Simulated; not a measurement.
# YBC4N4, PBEsol: a self-consistent calculation at fixed positions

Program: an electronic-structure code (development build), plane waves with its own PAW datasets. The cell is a known structure type with other elements put in, at an estimated volume. It was generated, and needn't be a real material.

## Input

Lengths are in Å, energies in eV and positions fractional. Keys for the starting density, mixing and convergence are left out.

```yaml
crystal:
  lattice:
    - [5.789873, 0.0, 0.0]
    - [0.0, 5.789873, 0.0]
    - [0.0, 0.0, 5.789873]
  atoms:
    - { symbol: "Y", position: [0.5, 0.5, 0.5] }
    - { symbol: B, position: [0.0, 0.0, 0.0] }
    - { symbol: C, position: [0.83314, 0.16686, 0.16686] }
    - { symbol: C, position: [0.16686, 0.16686, 0.83314] }
    - { symbol: C, position: [0.16686, 0.83314, 0.16686] }
    - { symbol: C, position: [0.83314, 0.83314, 0.83314] }
    - { symbol: "N", position: [0.7129, 0.2871, 0.2871] }
    - { symbol: "N", position: [0.2871, 0.2871, 0.7129] }
    - { symbol: "N", position: [0.2871, 0.7129, 0.2871] }
    - { symbol: "N", position: [0.7129, 0.7129, 0.7129] }
kpoints:
  mp_grid: { grid: [3, 3, 3], shift: [0.0, 0.0, 0.0] }
magnetization:
  spin_polarized: false
scf:
  occupations: { method: fermi_dirac }
  lower_state_search: "off"
hamiltonian:
  pseudopotentials: { kind: paw }
  xc: pbesol
basis:
  ecutwfc: 420
```

## Result

- Free energy: -6446.1996 eV per cell, -644.6200 eV per atom (its zero depends on the PAW datasets)
- Energy extrapolated to zero smearing: -6446.0838 eV per cell
- Valence electrons: 50
- k-points at the start of the run: 4
- Spin: not polarised

Electrons near each atom are the smooth valence density's integral over a sphere (radii in Å: Y 1.40, B 1.15, C 1.06, N 1.02). The spheres may overlap, only waves up to 11 Å⁻¹ are summed, and the values aren't ionic charges.

| Atom | Electrons |
|---|---|
| Y 1 | 9.35 |
| B 2 | 3.42 |
| C 3 | 4.48 |
| C 4 | 4.48 |
| C 5 | 4.48 |
| C 6 | 4.48 |
| N 7 | 5.30 |
| N 8 | 5.30 |
| N 9 | 5.30 |
| N 10 | 5.30 |

Long-wave Fourier components of the smooth valence density, as its integral over the cell times exp(-iG·r), in electrons:

| h k l | d, Å | Re | Im |
|---|---|---|---|
| 0 0 1 | 5.790 | -3.68 | 0.00 |
| 0 1 0 | 5.790 | -3.68 | 0.00 |
| 1 0 0 | 5.790 | -3.68 | 0.00 |
| 0 1 1 | 4.094 | 12.7 | 0.00 |
| 0 1 -1 | 4.094 | 12.7 | 0.00 |
| 1 0 1 | 4.094 | 12.7 | 0.00 |
| 1 0 -1 | 4.094 | 12.7 | 0.00 |
| 1 1 0 | 4.094 | 12.7 | 0.00 |
| 1 -1 0 | 4.094 | 12.7 | 0.00 |
| 1 1 1 | 3.343 | -3.36 | -20.0 |
| 1 1 -1 | 3.343 | -3.36 | 20.0 |
| 1 -1 1 | 3.343 | -3.36 | 20.0 |
| 1 -1 -1 | 3.343 | -3.36 | -20.0 |
| 0 0 2 | 2.895 | -9.45 | 0.00 |

This state isn't known to be the ground state.
